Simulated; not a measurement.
# S2Ni2, LDA: a self-consistent calculation at fixed positions

Program: an electronic-structure code (development build), plane waves with its own PAW datasets. The cell is a known structure type with other elements put in, then strained and with its atoms displaced. It was generated, and needn't be a real material.

## Input

Lengths are in Å, energies in eV and positions fractional. Keys for the starting density, mixing and convergence are left out.

```yaml
crystal:
  lattice:
    - [1.929735, 3.243658, -0.06047]
    - [-1.976958, 3.270922, -0.048209]
    - [-0.020364, -0.104214, 6.442181]
  atoms:
    - { symbol: S, position: [0.309786, 0.346985, 0.25558] }
    - { symbol: S, position: [0.658589, 0.664626, 0.750755] }
    - { symbol: Ni, position: [0.997791, 0.007628, 0.986754] }
    - { symbol: Ni, position: [0.991322, 0.985189, 0.495855] }
kpoints:
  mp_grid: { grid: [5, 5, 3], shift: [0.0, 0.5, 0.0] }
magnetization:
  spin_polarized: false
scf:
  occupations: { method: cold, width: 0.0959 }
  lower_state_search: "off"
hamiltonian:
  pseudopotentials: { kind: paw }
  xc: lda
basis:
  ecutwfc: 420
```

## Result

- Free energy: -13282.9474 eV per cell, -3320.7369 eV per atom (its zero depends on the PAW datasets)
- Energy extrapolated to zero smearing: -13282.9463 eV per cell
- Valence electrons: 48
- k-points at the start of the run: 38
- Spin: not polarised

Electrons near each atom are the smooth valence density's integral over a sphere (radii in Å: S 1.32, Ni 1.38). The spheres may overlap, only waves up to 11 Å⁻¹ are summed, and the values aren't ionic charges.

| Atom | Electrons |
|---|---|
| S 1 | 4.97 |
| S 2 | 4.99 |
| Ni 3 | 16.98 |
| Ni 4 | 16.99 |

Long-wave Fourier components of the smooth valence density, as its integral over the cell times exp(-iG·r), in electrons:

| h k l | d, Å | Re | Im |
|---|---|---|---|
| 0 0 1 | 6.439 | -0.20 | 0.95 |
| 0 1 0 | 3.371 | 25.1 | 0.77 |
| 1 0 0 | 3.329 | 25.6 | 0.69 |
| 1 1 0 | 3.256 | 25.0 | 1.40 |
| 0 0 2 | 3.220 | 22.0 | 3.30 |
| 0 1 -1 | 3.001 | 4.19 | -2.76 |
| 1 0 -1 | 2.985 | 4.41 | -0.79 |
| 0 1 1 | 2.973 | -4.02 | -0.89 |
| 1 1 -1 | 2.945 | -4.15 | -3.56 |
| 1 0 1 | 2.930 | -4.25 | -0.11 |
| 1 1 1 | 2.868 | 4.21 | -1.47 |
| 0 1 -2 | 2.342 | 24.7 | -2.03 |
| 1 0 -2 | 2.341 | 24.6 | -1.62 |
| 1 1 -2 | 2.328 | 24.6 | -1.09 |

This state isn't known to be the ground state.
